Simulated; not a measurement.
# Ba2H2I2, revPBE: a self-consistent calculation at fixed positions

Program: an electronic-structure code (development build), plane waves with its own PAW datasets. The cell matches entry 9009160 of the Crystallography Open Database, at 1.022 times its volume per atom.

## Input

Lengths are in Å, energies in eV and positions fractional. Keys for the starting density, mixing and convergence are left out.

```yaml
crystal:
  lattice:
    - [4.862945, 0.0, 0.0]
    - [0.0, 4.862945, 0.0]
    - [0.0, 0.0, 7.923941]
  atoms:
    - { symbol: Ba, position: [0.0, 0.5, 0.19] }
    - { symbol: Ba, position: [0.5, 0.0, 0.81] }
    - { symbol: H, position: [0.0, 0.0, 0.0] }
    - { symbol: H, position: [0.5, 0.5, 0.0] }
    - { symbol: I, position: [0.0, 0.5, 0.68] }
    - { symbol: I, position: [0.5, 0.0, 0.32] }
kpoints:
  mp_grid: { grid: [4, 4, 3], shift: [0.0, 0.0, 0.0] }
magnetization:
  spin_polarized: false
scf:
  occupations: { method: fermi_dirac }
  lower_state_search: "off"
hamiltonian:
  pseudopotentials: { kind: paw }
  xc: revpbe
basis:
  ecutwfc: 420
```

## Result

- Free energy: -26990.6652 eV per cell, -4498.4442 eV per atom (its zero depends on the PAW datasets)
- Energy extrapolated to zero smearing: -26990.6652 eV per cell
- Valence electrons: 56
- k-points at the start of the run: 12
- Spin: not polarised

Electrons near each atom are the smooth valence density's integral over a sphere (radii in Å: Ba 1.40, H 0.66, I 1.40). The spheres may overlap, only waves up to 11 Å⁻¹ are summed, and the values aren't ionic charges.

| Atom | Electrons |
|---|---|
| Ba 1 | 7.32 |
| Ba 2 | 7.32 |
| H 3 | 0.62 |
| H 4 | 0.62 |
| I 5 | 15.15 |
| I 6 | 15.15 |

Long-wave Fourier components of the smooth valence density, as its integral over the cell times exp(-iG·r), in electrons:

| h k l | d, Å | Re | Im |
|---|---|---|---|
| 0 0 1 | 7.924 | -5.15 | 0.00 |
| 0 1 1 | 4.145 | 0.00 | -13.1 |
| 0 1 -1 | 4.145 | 0.00 | 13.1 |
| 1 0 1 | 4.145 | 0.00 | 13.1 |
| 1 0 -1 | 4.145 | 0.00 | -13.1 |
| 0 0 2 | 3.962 | -21.3 | 0.00 |
| 1 1 0 | 3.439 | -29.3 | 0.00 |
| 1 -1 0 | 3.439 | -29.3 | 0.00 |
| 1 1 1 | 3.154 | 8.00 | 0.00 |
| 1 1 -1 | 3.154 | 8.00 | 0.00 |
| 1 -1 1 | 3.154 | 8.00 | 0.00 |
| 1 -1 -1 | 3.154 | 8.00 | 0.00 |
| 0 1 2 | 3.072 | 0.00 | 20.8 |
| 0 1 -2 | 3.072 | 0.00 | -20.8 |

This state isn't known to be the ground state.
